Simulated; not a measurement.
# B3NaBa4N6P, a composed functional: a self-consistent calculation at fixed positions

Program: an electronic-structure code (development build), plane waves with its own PAW datasets. The cell is a crystal's, with a point defect. It was generated, and needn't be a real material.

## Input

Lengths are in Å, energies in eV and positions fractional. Keys for the starting density, mixing and convergence are left out.

```yaml
crystal:
  lattice:
    - [-4.066832, 4.112273, 4.231931]
    - [3.931368, -4.037336, 4.02153]
    - [4.111318, 4.081822, -4.156994]
  atoms:
    - { symbol: B, position: [0.002432, 0.509402, 0.493816] }
    - { symbol: B, position: [0.493881, 0.99179, 0.488805] }
    - { symbol: B, position: [0.491454, 0.484704, 0.990092] }
    - { symbol: Na, position: [0.99931, 0.005339, 0.996021] }
    - { symbol: Ba, position: [0.493355, 0.501592, 0.494339] }
    - { symbol: Ba, position: [0.504163, 0.993983, 0.992374] }
    - { symbol: Ba, position: [0.006949, 0.005991, 0.50226] }
    - { symbol: Ba, position: [0.998734, 0.494805, 0.990364] }
    - { symbol: "N", position: [0.991303, 0.322321, 0.329935] }
    - { symbol: "N", position: [0.332615, 0.986851, 0.321805] }
    - { symbol: "N", position: [0.988454, 0.666139, 0.674967] }
    - { symbol: "N", position: [0.675469, 0.995446, 0.661269] }
    - { symbol: "N", position: [0.316116, 0.326726, 0.989402] }
    - { symbol: "N", position: [0.653698, 0.662419, 0.995588] }
    - { symbol: P, position: [0.205075, 0.671612, 0.48716] }
kpoints:
  mp_grid: { grid: [3, 3, 3], shift: [0.0, 0.5, 0.0] }
magnetization:
  spin_polarized: false
scf:
  occupations: { method: fermi_dirac }
  lower_state_search: "off"
hamiltonian:
  pseudopotentials: { kind: paw }
  xc: { exchange: { slater: 0.62, b88: 0.38 }, correlation: lyp }
total_charge: -1
basis:
  ecutwfc: 420
```

## Result

- Free energy: -28128.1090 eV per cell, -1875.2073 eV per atom (its zero depends on the PAW datasets)
- Energy extrapolated to zero smearing: -28128.0604 eV per cell
- Valence electrons: 94
- k-points at the start of the run: 14
- Spin: not polarised

Electrons near each atom are the smooth valence density's integral over a sphere (radii in Å: B 1.15, Na 1.40, Ba 1.40, N 1.02, P 1.39). The spheres may overlap, only waves up to 11 Å⁻¹ are summed, and the values aren't ionic charges.

| Atom | Electrons |
|---|---|
| B 1 | 4.80 |
| B 2 | 4.17 |
| B 3 | 4.13 |
| Na 4 | 8.30 |
| Ba 5 | 7.48 |
| Ba 6 | 7.41 |
| Ba 7 | 7.40 |
| Ba 8 | 7.44 |
| N 9 | 5.02 |
| N 10 | 5.03 |
| N 11 | 4.91 |
| N 12 | 4.91 |
| N 13 | 4.97 |
| N 14 | 4.95 |
| P 15 | 5.51 |

Long-wave Fourier components of the smooth valence density, as its integral over the cell times exp(-iG·r), in electrons:

| h k l | d, Å | Re | Im |
|---|---|---|---|
| 1 0 0 | 5.867 | 7.16 | -4.13 |
| 1 0 -1 | 5.856 | 5.48 | 2.81 |
| 0 0 1 | 5.771 | 2.24 | 0.75 |
| 0 1 -1 | 5.760 | 7.08 | -3.85 |
| 1 -1 0 | 5.705 | 2.28 | 2.67 |
| 0 1 0 | 5.663 | 4.17 | 3.41 |
| 1 1 -1 | 4.125 | 1.49 | -1.32 |
| 1 -1 1 | 4.096 | 6.88 | 1.07 |
| 1 -1 -1 | 4.019 | 6.75 | -1.36 |
| 2 0 -1 | 3.402 | -3.42 | -0.06 |
| 1 1 -2 | 3.373 | -3.80 | 1.14 |
| 2 -1 0 | 3.364 | -5.98 | 1.09 |
| 1 0 1 | 3.352 | -6.92 | 2.32 |
| 0 1 -2 | 3.349 | -6.87 | 2.17 |

This state isn't known to be the ground state.
